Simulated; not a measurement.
# Bi4Se4Te2Ga2Ti2Co4, PBE: a self-consistent calculation at fixed positions

Program: an electronic-structure code (development build), plane waves with its own PAW datasets. The cell is a stack of two films. It was generated, and needn't be a real material.

## Input

Lengths are in Å, energies in eV and positions fractional. Keys for the starting density, mixing and convergence are left out.

```yaml
crystal:
  lattice:
    - [4.150812, -0.008777, -0.071261]
    - [-2.083007, 3.684553, -0.008089]
    - [-0.468524, -0.33191, 26.558814]
  atoms:
    - { symbol: Bi, position: [0.394887, 0.193541, 0.103323] }
    - { symbol: Bi, position: [0.070578, 0.47269, 0.465237] }
    - { symbol: Bi, position: [0.375185, 0.102715, 0.321115] }
    - { symbol: Bi, position: [0.034129, 0.475763, 0.679348] }
    - { symbol: Se, position: [0.063798, 0.472022, 0.264757] }
    - { symbol: Se, position: [0.717878, 0.79551, 0.624905] }
    - { symbol: Se, position: [0.737194, 0.81072, 0.165009] }
    - { symbol: Se, position: [0.392665, 0.141889, 0.524642] }
    - { symbol: Te, position: [0.072044, 0.484197, 0.033552] }
    - { symbol: Te, position: [0.706456, 0.773585, 0.392401] }
    - { symbol: Ga, position: [0.442946, 0.378912, 0.843481] }
    - { symbol: Ga, position: [0.752071, 0.039422, 0.966336] }
    - { symbol: Ti, position: [0.768305, 0.024191, 0.781719] }
    - { symbol: Ti, position: [0.112872, 0.709502, 0.901975] }
    - { symbol: Co, position: [0.418856, 0.359189, 0.753932] }
    - { symbol: Co, position: [0.763746, 0.033229, 0.874012] }
    - { symbol: Co, position: [0.087938, 0.676818, 0.810133] }
    - { symbol: Co, position: [0.432939, 0.356264, 0.932744] }
kpoints:
  mp_grid: { grid: [5, 5, 1], shift: [0.5, 0.0, 0.5] }
magnetization:
  spin_polarized: false
scf:
  occupations: { method: fermi_dirac }
  lower_state_search: "off"
hamiltonian:
  pseudopotentials: { kind: paw }
  xc: pbe
basis:
  ecutwfc: 420
```

## Result

- Free energy: -118494.5200 eV per cell, -6583.0289 eV per atom (its zero depends on the PAW datasets)
- Energy extrapolated to zero smearing: -118494.3553 eV per cell
- Valence electrons: 274
- k-points at the start of the run: 13
- Spin: not polarised

Electrons near each atom are the smooth valence density's integral over a sphere (radii in Å: Bi 1.40, Se 1.40, Te 1.40, Ga 1.40, Ti 1.40, Co 1.39). The spheres may overlap, only waves up to 11 Å⁻¹ are summed, and the values aren't ionic charges.

| Atom | Electrons |
|---|---|
| Bi 1 | 12.76 |
| Bi 2 | 12.70 |
| Bi 3 | 12.74 |
| Bi 4 | 12.76 |
| Se 5 | 14.92 |
| Se 6 | 14.91 |
| Se 7 | 14.85 |
| Se 8 | 14.87 |
| Te 9 | 14.25 |
| Te 10 | 14.22 |
| Ga 11 | 12.62 |
| Ga 12 | 12.33 |
| Ti 13 | 11.13 |
| Ti 14 | 11.18 |
| Co 15 | 16.71 |
| Co 16 | 16.98 |
| Co 17 | 16.85 |
| Co 18 | 16.82 |

Long-wave Fourier components of the smooth valence density, as its integral over the cell times exp(-iG·r), in electrons:

| h k l | d, Å | Re | Im |
|---|---|---|---|
| 0 0 1 | 26.541 | 33.2 | 42.4 |
| 0 0 2 | 13.271 | -9.87 | 43.7 |
| 0 0 3 | 8.847 | -19.1 | 3.37 |
| 0 0 4 | 6.635 | -10.8 | -5.33 |
| 0 0 5 | 5.308 | -12.1 | -0.32 |
| 0 0 6 | 4.423 | 5.31 | 23.7 |
| 0 0 7 | 3.792 | -15.8 | -0.18 |
| 0 1 0 | 3.679 | -14.8 | -11.0 |
| 0 1 -1 | 3.657 | -7.81 | -4.61 |
| 0 1 1 | 3.632 | 4.95 | -19.9 |
| 1 -1 0 | 3.622 | 8.49 | 10.5 |
| 1 0 0 | 3.607 | -4.91 | 2.50 |
| 1 -1 -1 | 3.597 | 1.24 | 2.34 |
| 1 0 -1 | 3.594 | 2.45 | 8.02 |

This state isn't known to be the ground state.
